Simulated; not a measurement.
# CdAg2, a composed functional: a self-consistent calculation at fixed positions

Program: an electronic-structure code (development build), plane waves with its own PAW datasets. The cell is a known structure type with other elements put in, at an estimated volume, with no exact symmetry. It was generated, and needn't be a real material.

## Input

Lengths are in Å, energies in eV and positions fractional. Keys for the starting density, mixing and convergence are left out.

```yaml
crystal:
  lattice:
    - [2.37762793, 4.10837399, 0.00308682]
    - [-2.39881718, 4.12060685, -0.00407829]
    - [0.00496841, -0.00039639, 3.30527669]
  atoms:
    - { symbol: Cd, position: [0.97925, 0.052873, 0.955114] }
    - { symbol: Ag, position: [0.333496, 0.345473, 0.512337] }
    - { symbol: Ag, position: [0.687239, 0.675962, 0.500833] }
kpoints:
  mp_grid: { grid: [5, 4, 5], shift: [0.5, 0.5, 0.5] }
magnetization:
  spin_polarized: false
scf:
  occupations: { method: gaussian, width: 0.0532 }
  lower_state_search: "off"
hamiltonian:
  pseudopotentials: { kind: paw }
  xc:
    exchange: { pbe: { weight: 1.0, kappa: 1.112, mu: 0.1542 } }
    correlation: lyp
basis:
  ecutwfc: 420
```

## Result

- Free energy: -23275.6003 eV per cell, -7758.5334 eV per atom (its zero depends on the PAW datasets)
- Energy extrapolated to zero smearing: -23275.5997 eV per cell
- Valence electrons: 58
- k-points at the start of the run: 50
- Spin: not polarised

Electrons near each atom are the smooth valence density's integral over a sphere (radii in Å: Cd 1.40, Ag 1.40). The spheres may overlap, only waves up to 11 Å⁻¹ are summed, and the values aren't ionic charges.

| Atom | Electrons |
|---|---|
| Cd 1 | 18.62 |
| Ag 2 | 18.02 |
| Ag 3 | 18.02 |

Long-wave Fourier components of the smooth valence density, as its integral over the cell times exp(-iG·r), in electrons:

| h k l | d, Å | Re | Im |
|---|---|---|---|
| 0 1 0 | 4.140 | -0.27 | -4.18 |
| 1 0 0 | 4.122 | 2.41 | 2.95 |
| 1 1 0 | 4.114 | -0.81 | -1.01 |
| 0 0 1 | 3.305 | -13.2 | 5.10 |
| 0 1 -1 | 2.587 | 20.4 | -7.20 |
| 1 0 1 | 2.582 | 21.5 | 3.68 |
| 0 1 1 | 2.580 | 23.9 | -1.90 |
| 1 1 -1 | 2.577 | 23.4 | -6.73 |
| 1 1 1 | 2.576 | 23.2 | -1.02 |
| 1 0 -1 | 2.575 | 20.9 | -2.03 |
| 1 -1 0 | 2.388 | 30.6 | 5.04 |
| 1 2 0 | 2.384 | 29.8 | -9.77 |
| 2 1 0 | 2.373 | 31.1 | -4.80 |
| 0 2 0 | 2.070 | -0.80 | -4.82 |

This state isn't known to be the ground state.
